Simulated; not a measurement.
# Ca2Mg2C4O12, a composed functional: a self-consistent calculation at fixed positions

Program: an electronic-structure code (development build), plane waves with its own PAW datasets. The cell is disordered. It was generated, and needn't be a real material.

## Input

Lengths are in Å, energies in eV and positions fractional. Keys for the starting density, mixing and convergence are left out.

```yaml
crystal:
  lattice:
    - [6.677762, -0.141136, 0.054431]
    - [0.767462, 5.047987, 0.799042]
    - [-0.302657, 0.144283, 7.132471]
  atoms:
    - { symbol: Ca, position: [0.050815, 0.50354, 0.890282] }
    - { symbol: Ca, position: [0.098707, 0.122344, 0.473056] }
    - { symbol: Mg, position: [0.635606, 0.008429, 0.329638] }
    - { symbol: Mg, position: [0.693412, 0.291566, 0.67199] }
    - { symbol: C, position: [0.553864, 0.490412, 0.012643] }
    - { symbol: C, position: [0.39213, 0.614766, 0.708459] }
    - { symbol: C, position: [0.281322, 0.938541, 0.828711] }
    - { symbol: C, position: [0.758585, 0.708131, 0.106822] }
    - { symbol: O, position: [0.317979, 0.290121, 0.18111] }
    - { symbol: O, position: [0.596995, 0.509121, 0.323487] }
    - { symbol: O, position: [0.836534, 0.325953, 0.178034] }
    - { symbol: O, position: [0.583661, 0.858227, 0.878793] }
    - { symbol: O, position: [0.125028, 0.637974, 0.390977] }
    - { symbol: O, position: [0.775693, 0.082104, 0.005528] }
    - { symbol: O, position: [0.379885, 0.447255, 0.481257] }
    - { symbol: O, position: [0.857878, 0.601738, 0.458592] }
    - { symbol: O, position: [0.409396, 0.96224, 0.072827] }
    - { symbol: O, position: [0.473812, 0.964484, 0.627251] }
    - { symbol: O, position: [0.419588, 0.252467, 0.87738] }
    - { symbol: O, position: [0.806733, 0.839729, 0.635369] }
kpoints:
  mp_grid: { grid: [3, 4, 3], shift: [0.5, 0.0, 0.5] }
magnetization:
  spin_polarized: false
scf:
  occupations: { method: gaussian, width: 0.1017 }
  lower_state_search: "off"
hamiltonian:
  pseudopotentials: { kind: paw }
  xc: { exchange: r2scan, correlation: pbe }
basis:
  ecutwfc: 500
```

## Result

- Free energy: -15274.2788 eV per cell, -763.7139 eV per atom (its zero depends on the PAW datasets)
- Energy extrapolated to zero smearing: -15274.2593 eV per cell
- Valence electrons: 128
- k-points at the start of the run: 19
- Spin: not polarised

Electrons near each atom are the smooth valence density's integral over a sphere (radii in Å: Ca 1.40, Mg 1.40, C 1.06, O 0.95). The spheres may overlap, only waves up to 11 Å⁻¹ are summed, and the values aren't ionic charges.

| Atom | Electrons |
|---|---|
| Ca 1 | 8.26 |
| Ca 2 | 8.29 |
| Mg 3 | 8.67 |
| Mg 4 | 8.72 |
| C 5 | 2.99 |
| C 6 | 3.18 |
| C 7 | 3.14 |
| C 8 | 3.15 |
| O 9 | 5.38 |
| O 10 | 5.36 |
| O 11 | 5.44 |
| O 12 | 5.39 |
| O 13 | 5.34 |
| O 14 | 5.40 |
| O 15 | 5.36 |
| O 16 | 5.36 |
| O 17 | 5.34 |
| O 18 | 5.49 |
| O 19 | 5.44 |
| O 20 | 5.46 |

Long-wave Fourier components of the smooth valence density, as the integral over the cell of the density times exp(-iG·r), in electrons:

| h k l | d, Å | Re | Im |
|---|---|---|---|
| 0 0 1 | 7.027 | -5.39 | 0.33 |
| 1 0 0 | 6.613 | -18.4 | 12.9 |
| 0 1 0 | 5.047 | -0.05 | -8.49 |
| 1 0 -1 | 4.960 | -8.66 | 2.88 |
| 1 0 1 | 4.683 | -4.06 | -3.76 |
| 0 1 1 | 4.485 | -0.91 | 0.23 |
| 1 1 0 | 4.306 | -13.8 | 7.75 |
| 1 1 1 | 3.868 | -8.41 | -1.51 |
| 0 1 -1 | 3.798 | 6.95 | -7.97 |
| 1 -1 0 | 3.771 | -8.35 | 0.91 |
| 1 -1 -1 | 3.574 | -9.37 | 9.15 |
| 0 0 2 | 3.514 | 6.16 | 6.47 |
| 1 1 -1 | 3.503 | -5.32 | -3.10 |
| 2 0 0 | 3.306 | -3.34 | -1.53 |

This state isn't known to be the ground state.
